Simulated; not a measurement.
# PbOYb3, r2SCAN: a self-consistent calculation at fixed positions

Program: an electronic-structure code (development build), plane waves with its own PAW datasets. The cell is a slab in vacuum. It was generated, and needn't be a real material.

## Input

Lengths are in Å, energies in eV and positions fractional. Keys for the starting density, mixing and convergence are left out.

```yaml
crystal:
  lattice:
    - [6.956989, 0.0, 0.0]
    - [-3.486413, 5.943164, 0.0]
    - [0.0, 0.0, 11.456491]
  atoms:
    - { symbol: Pb, position: [0.070235, 0.926748, 0.061808] }
    - { symbol: O, position: [0.761085, 0.242691, 0.18914] }
    - { symbol: Yb, position: [0.597387, 0.437265, 0.056772] }
    - { symbol: Yb, position: [0.077001, 0.374261, 0.057787] }
    - { symbol: Yb, position: [0.590165, 0.92119, 0.056902] }
kpoints:
  mp_grid: { grid: [3, 3, 1], shift: [0.5, 0.0, 0.0] }
magnetization:
  spin_polarized: false
scf:
  occupations: { method: fermi_dirac }
  lower_state_search: standard
hamiltonian:
  pseudopotentials: { kind: paw }
  xc: r2scan
basis:
  ecutwfc: 500
```

## Result

- Free energy: -53905.8465 eV per cell, -10781.1693 eV per atom (its zero depends on the PAW datasets)
- Energy extrapolated to zero smearing: -53905.6551 eV per cell
- Valence electrons: 92
- k-points at the start of the run: 5
- Spin: not polarised

Electrons near each atom are the smooth valence density's integral over a sphere (radii in Å: Pb 1.40, O 0.95, Yb 1.40). The spheres may overlap, only waves up to 11 Å⁻¹ are summed, and the values aren't ionic charges.

| Atom | Electrons |
|---|---|
| Pb 1 | 12.07 |
| O 2 | 5.50 |
| Yb 3 | 21.94 |
| Yb 4 | 21.99 |
| Yb 5 | 21.97 |

Long-wave Fourier components of the smooth valence density, as its integral over the cell times exp(-iG·r), in electrons:

| h k l | d, Å | Re | Im |
|---|---|---|---|
| 0 0 1 | 11.457 | 79.4 | -35.1 |
| 1 -1 0 | 6.008 | -3.60 | 12.2 |
| 1 0 0 | 6.001 | -5.24 | 14.5 |
| 0 1 0 | 5.943 | -4.86 | -13.7 |
| 0 0 2 | 5.728 | 51.8 | -53.7 |
| 1 -1 1 | 5.321 | 4.32 | 15.6 |
| 1 -1 -1 | 5.321 | -4.71 | 6.50 |
| 1 0 1 | 5.316 | 2.77 | 11.4 |
| 1 0 -1 | 5.316 | -13.6 | 8.78 |
| 0 1 1 | 5.276 | -13.0 | -7.91 |
| 0 1 -1 | 5.276 | 3.13 | -10.7 |
| 1 -1 2 | 4.146 | 12.5 | 10.7 |
| 1 -1 -2 | 4.146 | -2.71 | 5.69 |
| 1 0 2 | 4.143 | 3.44 | 5.60 |

This state isn't known to be the ground state.
